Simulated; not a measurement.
# Sr2MoFeO6, a composed functional: a self-consistent calculation at fixed positions

Program: an electronic-structure code (development build), plane waves with its own PAW datasets. The cell is a slab in vacuum. It was generated, and needn't be a real material.

## Input

Lengths are in Å, energies in eV and positions fractional. Keys for the starting density, mixing and convergence are left out.

```yaml
crystal:
  lattice:
    - [5.591892, 0.0, 0.0]
    - [2.79532, 4.839436, 0.0]
    - [0.0, 0.0, 20.62166685]
  atoms:
    - { symbol: Sr, position: [0.951667, 0.936831, 0.57782468] }
    - { symbol: Sr, position: [0.646568, 0.619733, 0.47203532] }
    - { symbol: Mo, position: [0.289451, 0.293319, 0.52747031], spin: 2.0 }
    - { symbol: Fe, position: [0.952999, 0.950107, 0.41218783], spin: -4.0 }
    - { symbol: O, position: [0.10218, 0.654948, 0.46871594] }
    - { symbol: O, position: [0.491239, 0.932499, 0.58386843] }
    - { symbol: O, position: [0.112488, 0.117427, 0.47440782] }
    - { symbol: O, position: [0.632026, 0.124266, 0.47698844] }
    - { symbol: O, position: [0.436709, 0.476641, 0.5847803] }
    - { symbol: O, position: [0.983258, 0.460829, 0.58781218] }
kpoints:
  mp_grid: { grid: [4, 4, 1], shift: [0.0, 0.0, 0.0] }
magnetization:
  spin_polarized: true
scf:
  occupations: { method: fermi_dirac }
hamiltonian:
  pseudopotentials: { kind: paw }
  xc: { exchange: r2scan, correlation: pbe }
efield:
  axis: 3
  dipole_correction: true
basis:
  ecutwfc: 500
```

## Result

- Free energy: -19975.7701 eV per cell, -1997.5770 eV per atom (its zero depends on the PAW datasets)
- Energy extrapolated to zero smearing: -19975.6930 eV per cell
- Valence electrons: 86
- k-points at the start of the run: 10
- Spin: collinear
- Total spin moment of the cell: about -5.1 μB

Electrons near each atom are the smooth valence density's integral over a sphere (radii in Å: Sr 1.40, Mo 1.40, Fe 1.40, O 0.95). The spheres may overlap, only waves up to 11 Å⁻¹ are summed, and the values aren't ionic charges. The spin moments are the program's own, from other spheres that don't overlap.

| Atom | Electrons | Spin moment, μB |
|---|---|---|
| Sr 1 | 8.00 | 0.00 |
| Sr 2 | 7.98 | 0.00 |
| Mo 3 | 12.97 | 0.03 |
| Fe 4 | 15.45 | -3.35 |
| O 5 | 5.74 | -0.19 |
| O 6 | 5.55 | -0.07 |
| O 7 | 5.71 | -0.12 |
| O 8 | 5.74 | -0.11 |
| O 9 | 5.58 | -0.09 |
| O 10 | 5.61 | -0.05 |

Long-wave Fourier components of the smooth valence density, as the integral over the cell of the density times exp(-iG·r), in electrons:

| h k l | d, Å | Re | Im |
|---|---|---|---|
| 0 0 1 | 20.622 | -78.4 | 3.24 |
| 0 0 2 | 10.311 | 58.1 | -5.08 |
| 0 0 3 | 6.874 | -31.7 | 4.56 |
| 0 0 4 | 5.155 | 6.97 | -1.53 |
| 1 0 0 | 4.842 | 12.5 | -3.38 |
| 1 1 0 | 4.842 | 2.29 | 14.5 |
| 0 1 0 | 4.839 | 10.5 | -1.49 |
| 1 0 1 | 4.714 | -6.39 | -3.26 |
| 1 0 -1 | 4.714 | -14.5 | 10.8 |
| 1 1 1 | 4.713 | 0.85 | -20.7 |
| 1 1 -1 | 4.713 | -2.83 | -5.14 |
| 0 1 1 | 4.711 | -5.68 | -4.84 |
| 0 1 -1 | 4.711 | -11.9 | 9.43 |
| 1 0 2 | 4.383 | -2.22 | 7.15 |

This state isn't known to be the ground state.
